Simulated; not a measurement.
# P, PBE: a self-consistent calculation at fixed positions

Program: an electronic-structure code (development build), plane waves with its own PAW datasets. The system is an isolated atom, molecule or cluster in a periodic box.

## Input

Lengths are in Å, energies in eV and positions fractional. Keys for the starting density, mixing and convergence are left out.

```yaml
crystal:
  lattice:
    - [8.303849, 0.0, 0.0]
    - [0.0, 9.419564, 0.0]
    - [0.0, 0.0, 10.373942]
  atoms:
    - { symbol: P, position: [0.256591, 0.529245, 0.15532] }
kpoints:
  mp_grid: { grid: [1, 1, 1], shift: [0.0, 0.0, 0.0] }
magnetization:
  spin_polarized: false
scf:
  occupations: { method: cold, width: 0.1801 }
  lower_state_search: "off"
hamiltonian:
  pseudopotentials: { kind: paw }
  xc: pbe
basis:
  ecutwfc: 420
```

## Result

- Free energy: -750.4994 eV per cell, -750.4994 eV per atom (its zero depends on the PAW datasets)
- Energy extrapolated to zero smearing: -750.4403 eV per cell
- Valence electrons: 5
- k-points at the start of the run: 1
- Spin: not polarised

Electrons near each atom are the smooth valence density's integral over a sphere (radii in Å: P 1.39). The spheres may overlap, only waves up to 11 Å⁻¹ are summed, and the values aren't ionic charges.

| Atom | Electrons |
|---|---|
| P 1 | 3.69 |

Long-wave Fourier components of the smooth valence density, as its integral over the cell times exp(-iG·r), in electrons:

| h k l | d, Å | Re | Im |
|---|---|---|---|
| 0 0 1 | 10.374 | 2.54 | -3.75 |
| 0 1 0 | 9.420 | -4.37 | 0.81 |
| 1 0 0 | 8.304 | -0.18 | -4.29 |
| 0 1 1 | 6.974 | -1.61 | 3.70 |
| 0 1 -1 | 6.974 | -2.83 | -2.87 |
| 1 0 1 | 6.483 | -3.32 | -2.05 |
| 1 0 -1 | 6.483 | 3.14 | -2.32 |
| 1 1 0 | 6.229 | 0.85 | 3.73 |
| 1 -1 0 | 6.229 | -0.54 | 3.79 |
| 1 1 1 | 5.340 | 3.25 | 1.26 |
| 1 1 -1 | 5.340 | -2.38 | 2.55 |
| 1 -1 1 | 5.340 | 2.58 | 2.34 |
| 1 -1 -1 | 5.340 | -3.13 | 1.52 |
| 0 0 2 | 5.187 | -1.27 | -3.16 |

This state isn't known to be the ground state.
